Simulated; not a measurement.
# Ba4I4F4, a composed functional: a self-consistent calculation at fixed positions

Program: an electronic-structure code (development build), plane waves with its own PAW datasets. The cell is a slab in vacuum. It was generated, and needn't be a real material.

## Input

Lengths are in Å, energies in eV and positions fractional. Keys for the starting density, mixing and convergence are left out.

```yaml
crystal:
  lattice:
    - [7.81101, 0.0, 0.0]
    - [-0.011101, -4.570636, 0.0]
    - [0.0, 0.0, 23.93906877]
  atoms:
    - { symbol: Ba, position: [0.176723, 0.253309, 0.35506811] }
    - { symbol: Ba, position: [0.173384, 0.251992, 0.54421338] }
    - { symbol: Ba, position: [0.846169, 0.733542, 0.45072603] }
    - { symbol: Ba, position: [0.825798, 0.749266, 0.64107358] }
    - { symbol: I, position: [0.652476, 0.230242, 0.3560041] }
    - { symbol: I, position: [0.651446, 0.267174, 0.54448928] }
    - { symbol: I, position: [0.347644, 0.764446, 0.45433812] }
    - { symbol: I, position: [0.352955, 0.739385, 0.64475814] }
    - { symbol: F, position: [0.004191, 0.245356, 0.45459918] }
    - { symbol: F, position: [0.006042, 0.227285, 0.64493189] }
    - { symbol: F, position: [0.003096, 0.748561, 0.3556077] }
    - { symbol: F, position: [0.994987, 0.756079, 0.54578412] }
kpoints:
  mp_grid: { grid: [3, 4, 1], shift: [0.0, 0.5, 0.0] }
magnetization:
  spin_polarized: false
scf:
  occupations: { method: gaussian, width: 0.0102 }
  lower_state_search: "off"
hamiltonian:
  pseudopotentials: { kind: paw }
  xc: { exchange: rpw86, correlation: vwn5 }
efield:
  axis: 3
  dipole_correction: true
basis:
  ecutwfc: 420
```

## Result

- Free energy: -58110.5284 eV per cell, -4842.5440 eV per atom (its zero depends on the PAW datasets)
- Energy extrapolated to zero smearing: -58110.5284 eV per cell
- Valence electrons: 136
- k-points at the start of the run: 6
- Spin: not polarised

Electrons near each atom are the smooth valence density's integral over a sphere (radii in Å: Ba 1.40, I 1.40, F 0.96). The spheres may overlap, only waves up to 11 Å⁻¹ are summed, and the values aren't ionic charges.

| Atom | Electrons |
|---|---|
| Ba 1 | 7.30 |
| Ba 2 | 7.37 |
| Ba 3 | 7.38 |
| Ba 4 | 7.30 |
| I 5 | 15.15 |
| I 6 | 15.22 |
| I 7 | 15.23 |
| I 8 | 15.15 |
| F 9 | 6.75 |
| F 10 | 6.69 |
| F 11 | 6.70 |
| F 12 | 6.74 |

Long-wave Fourier components of the smooth valence density, as its integral over the cell times exp(-iG·r), in electrons:

| h k l | d, Å | Re | Im |
|---|---|---|---|
| 0 0 1 | 23.939 | -106 | -0.45 |
| 0 0 2 | 11.970 | 39.2 | 0.59 |
| 0 0 3 | 7.980 | 16.0 | -0.42 |
| 1 0 0 | 7.811 | 6.42 | -0.64 |
| 1 0 1 | 7.426 | 0.73 | -0.19 |
| 1 0 -1 | 7.426 | -11.4 | 1.04 |
| 1 0 2 | 6.541 | -2.01 | 0.72 |
| 1 0 -2 | 6.541 | 7.38 | -0.88 |
| 0 0 4 | 5.985 | -27.4 | 0.21 |
| 1 0 3 | 5.582 | -5.00 | -0.43 |
| 1 0 -3 | 5.582 | 5.00 | 0.68 |
| 0 0 5 | 4.788 | 2.44 | -0.09 |
| 1 0 4 | 4.751 | 15.6 | -0.39 |
| 1 0 -4 | 4.751 | -17.9 | -0.91 |

This state isn't known to be the ground state.
